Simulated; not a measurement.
# ZrRhGe3, HSE06: a self-consistent calculation at fixed positions

Program: an electronic-structure code (development build), plane waves with its own PAW datasets. The cell is a known structure type with other elements put in, then strained and with its atoms displaced. It was generated, and needn't be a real material.

## Input

Lengths are in Å, energies in eV and positions fractional. Keys for the starting density, mixing and convergence are left out.

```yaml
crystal:
  lattice:
    - [0.054355, 4.258968, -0.048319]
    - [4.330886, 0.054355, -0.029255]
    - [2.225423, 2.21084, -4.648408]
  atoms:
    - { symbol: Zr, position: [0.989134, 0.973652, 0.016823] }
    - { symbol: Rh, position: [0.656919, 0.644967, 0.67197] }
    - { symbol: Ge, position: [0.391899, 0.401223, 0.18675] }
    - { symbol: Ge, position: [0.753469, 0.252375, 0.517833] }
    - { symbol: Ge, position: [0.278972, 0.744752, 0.487982] }
kpoints:
  mp_grid: { grid: [3, 3, 3], shift: [0, 0, 0] }
magnetization:
  spin_polarized: false
scf:
  occupations: { method: fermi_dirac }
hamiltonian:
  pseudopotentials: { kind: paw }
  xc: hse06
basis:
  ecutwfc: 420
```

## Result

The hybrid ran on the mesh above. Its free energy and density were then corrected to a 5×5×4 mesh, by adding the change that a PBE run showed between the two meshes.

- Free energy: -23479.4279 eV per cell, -4695.8856 eV per atom (its zero depends on the PAW datasets)
- Valence electrons: 71
- k-points at the start of the run: 14
- Spin: not polarised

Electrons near each atom are the smooth valence density's integral over a sphere (radii in Å: Zr 1.40, Rh 1.40, Ge 1.40). The spheres may overlap, only waves up to 11 Å⁻¹ are summed, and the values aren't ionic charges.

| Atom | Electrons |
|---|---|
| Zr 1 | 9.81 |
| Rh 2 | 17.09 |
| Ge 3 | 13.31 |
| Ge 4 | 13.52 |
| Ge 5 | 13.51 |

Long-wave Fourier components of the smooth valence density, as its integral over the cell times exp(-iG·r), in electrons:

| h k l | d, Å | Re | Im |
|---|---|---|---|
| 0 0 1 | 4.608 | -16.9 | 0.95 |
| 0 1 1 | 3.939 | -4.52 | -5.60 |
| 1 0 1 | 3.899 | -8.59 | -6.37 |
| 0 1 0 | 3.899 | -9.97 | 5.04 |
| 1 0 0 | 3.832 | -9.90 | 4.48 |
| 1 1 1 | 3.074 | 7.07 | 6.04 |
| 1 -1 0 | 2.998 | 7.06 | 1.32 |
| 1 1 2 | 2.589 | 20.8 | -2.43 |
| 1 1 0 | 2.527 | 21.1 | -0.79 |
| 0 1 2 | 2.522 | 11.3 | 9.14 |
| 1 -1 1 | 2.521 | 21.8 | -2.66 |
| 1 0 2 | 2.519 | 16.3 | 7.71 |
| 1 -1 -1 | 2.505 | 19.4 | -0.98 |
| 0 1 -1 | 2.490 | 13.8 | -5.69 |

This state isn't known to be the ground state.
